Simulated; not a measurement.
# Ga8Ru, a composed functional: a self-consistent calculation at fixed positions

Program: an electronic-structure code (development build), plane waves with its own PAW datasets. The system is an isolated atom, molecule or cluster in a periodic box.

## Input

Lengths are in Å, energies in eV and positions fractional. Keys for the starting density, mixing and convergence are left out.

```yaml
crystal:
  lattice:
    - [10.898579, 0.0, 0.0]
    - [0.0, 10.898579, 0.0]
    - [0.0, 0.0, 10.898579]
  atoms:
    - { symbol: Ga, position: [0.355897041, 0.355897041, 0.355897041] }
    - { symbol: Ga, position: [0.644102959, 0.644102959, 0.355897041] }
    - { symbol: Ga, position: [0.644102959, 0.355897041, 0.644102959] }
    - { symbol: Ga, position: [0.644102959, 0.355897041, 0.355897041] }
    - { symbol: Ga, position: [0.355897041, 0.644102959, 0.644102959] }
    - { symbol: Ga, position: [0.355897041, 0.644102959, 0.355897041] }
    - { symbol: Ga, position: [0.355897041, 0.355897041, 0.644102959] }
    - { symbol: Ga, position: [0.644102959, 0.644102959, 0.644102959] }
    - { symbol: Ru, position: [0.5, 0.5, 0.5], spin: 2 }
kpoints:
  mp_grid: { grid: [1, 1, 1], shift: [0.0, 0.0, 0.0] }
magnetization:
  spin_polarized: true
scf:
  occupations: { method: fermi_dirac, width: 0.09 }
hamiltonian:
  pseudopotentials: { kind: paw }
  xc: { exchange: r2scan, correlation: pbe }
basis:
  ecutwfc: 500
```

## Result

- Free energy: -36194.9682 eV per cell, -4021.6631 eV per atom (its zero depends on the PAW datasets)
- Energy extrapolated to zero smearing: -36194.8641 eV per cell
- Valence electrons: 120
- k-points at the start of the run: 1
- Spin: collinear
- Total spin moment of the cell: about 4.0 μB

Electrons near each atom are the smooth valence density's integral over a sphere (radii in Å: Ga 1.40, Ru 1.40). The spheres may overlap, only waves up to 11 Å⁻¹ are summed, and the values aren't ionic charges. The spin moments are the program's own, from other spheres that don't overlap.

| Atom | Electrons | Spin moment, μB |
|---|---|---|
| Ga 1 | 11.64 | 0.18 |
| Ga 2 | 11.64 | 0.18 |
| Ga 3 | 11.64 | 0.18 |
| Ga 4 | 11.64 | 0.18 |
| Ga 5 | 11.64 | 0.18 |
| Ga 6 | 11.64 | 0.18 |
| Ga 7 | 11.64 | 0.18 |
| Ga 8 | 11.64 | 0.18 |
| Ru 9 | 15.02 | -0.71 |

Long-wave Fourier components of the smooth valence density, as its integral over the cell times exp(-iG·r), in electrons:

| h k l | d, Å | Re | Im |
|---|---|---|---|
| 0 0 1 | 10.899 | -77.1 | 0.00 |
| 0 1 0 | 10.899 | -77.1 | 0.00 |
| 1 0 0 | 10.899 | -77.1 | 0.00 |
| 0 1 1 | 7.707 | 51.7 | 0.00 |
| 0 1 -1 | 7.707 | 51.7 | 0.00 |
| 1 0 1 | 7.707 | 51.7 | 0.00 |
| 1 0 -1 | 7.707 | 51.7 | 0.00 |
| 1 1 0 | 7.707 | 51.7 | 0.00 |
| 1 -1 0 | 7.707 | 51.7 | 0.00 |
| 1 1 1 | 6.292 | -36.4 | 0.00 |
| 1 1 -1 | 6.292 | -36.4 | 0.00 |
| 1 -1 1 | 6.292 | -36.4 | 0.00 |
| 1 -1 -1 | 6.292 | -36.4 | 0.00 |
| 0 0 2 | 5.449 | -8.18 | 0.00 |

This state isn't known to be the ground state.
